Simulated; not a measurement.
# CdTiO3, PBE +U: a self-consistent calculation at fixed positions

Program: an electronic-structure code (development build), plane waves with its own PAW datasets. The cell is strained, with displaced atoms. It was generated, and needn't be a real material.

## Input

Lengths are in Å, energies in eV and positions fractional. Keys for the starting density, mixing and convergence are left out.

```yaml
crystal:
  lattice:
    - [3.699585, 0.003033, -0.004323]
    - [0.003033, 3.710254, 0.026897]
    - [-0.004323, 0.026897, 3.697476]
  atoms:
    - { symbol: Cd, position: [0.000817, 0.994387, 0.999203] }
    - { symbol: Ti, position: [0.494894, 0.496356, 0.497216] }
    - { symbol: O, position: [0.003832, 0.000439, 0.504688] }
    - { symbol: O, position: [0.50083, 0.005809, 0.995475] }
    - { symbol: O, position: [0.997961, 0.497752, 0.999907] }
kpoints:
  mp_grid: { grid: [5, 5, 5], shift: [0.0, 0.5, 0.5] }
magnetization:
  spin_polarized: true
  magnetic_field: -206.02
scf:
  occupations: { method: fermi_dirac, width: 0.0432 }
hamiltonian:
  pseudopotentials: { kind: paw }
  xc: pbe
  hubbard:
    projectors: all-electron-ortho-atomic
    sites: [{ species: Ti, l: d, u_eff: 1.53 }]
basis:
  ecutwfc: 420
```

## Result

- Free energy: -12446.9696 eV per cell, -2489.3939 eV per atom (its zero depends on the PAW datasets)
- Energy extrapolated to zero smearing: -12446.9638 eV per cell
- Valence electrons: 50
- k-points at the start of the run: 63
- Spin: collinear
- Total spin moment of the cell: about -1.5 μB

Electrons near each atom are the smooth valence density's integral over a sphere (radii in Å: Cd 1.40, Ti 1.40, O 0.95). The spheres may overlap, only waves up to 11 Å⁻¹ are summed, and the values aren't ionic charges. The spin moments are the program's own, from other spheres that don't overlap.

| Atom | Electrons | Spin moment, μB |
|---|---|---|
| Cd 1 | 21.18 | 0.00 |
| Ti 2 | 10.33 | -1.35 |
| O 3 | 5.85 | 0.02 |
| O 4 | 5.87 | 0.01 |
| O 5 | 5.84 | 0.03 |

Eigenvalues of the Hubbard occupation matrices (spin up; spin down):

- Ti 2 3d: 0.07 0.07 0.09 0.09 0.09; 0.11 0.11 0.13 0.66 0.95

Long-wave Fourier components of the smooth valence density, as the integral over the cell of the density times exp(-iG·r), in electrons:

| h k l | d, Å | Re | Im |
|---|---|---|---|
| 0 1 0 | 3.710 | 11.8 | 0.07 |
| 1 0 0 | 3.700 | 11.8 | -0.38 |
| 0 0 1 | 3.697 | 11.8 | 0.22 |
| 0 1 1 | 2.638 | 14.6 | 0.80 |
| 1 1 0 | 2.622 | 14.4 | 0.68 |
| 1 0 -1 | 2.618 | 14.4 | 0.15 |
| 1 -1 0 | 2.618 | 14.4 | -0.64 |
| 1 0 1 | 2.612 | 14.4 | 0.49 |
| 0 1 -1 | 2.600 | 14.4 | -0.02 |
| 1 -1 -1 | 2.148 | -5.26 | -0.44 |
| 1 1 1 | 2.147 | -5.24 | 0.11 |
| 1 1 -1 | 2.130 | -5.19 | 0.19 |
| 1 -1 1 | 2.124 | -5.18 | -0.52 |
| 0 2 0 | 1.855 | 21.1 | 0.67 |

This state isn't known to be the ground state.
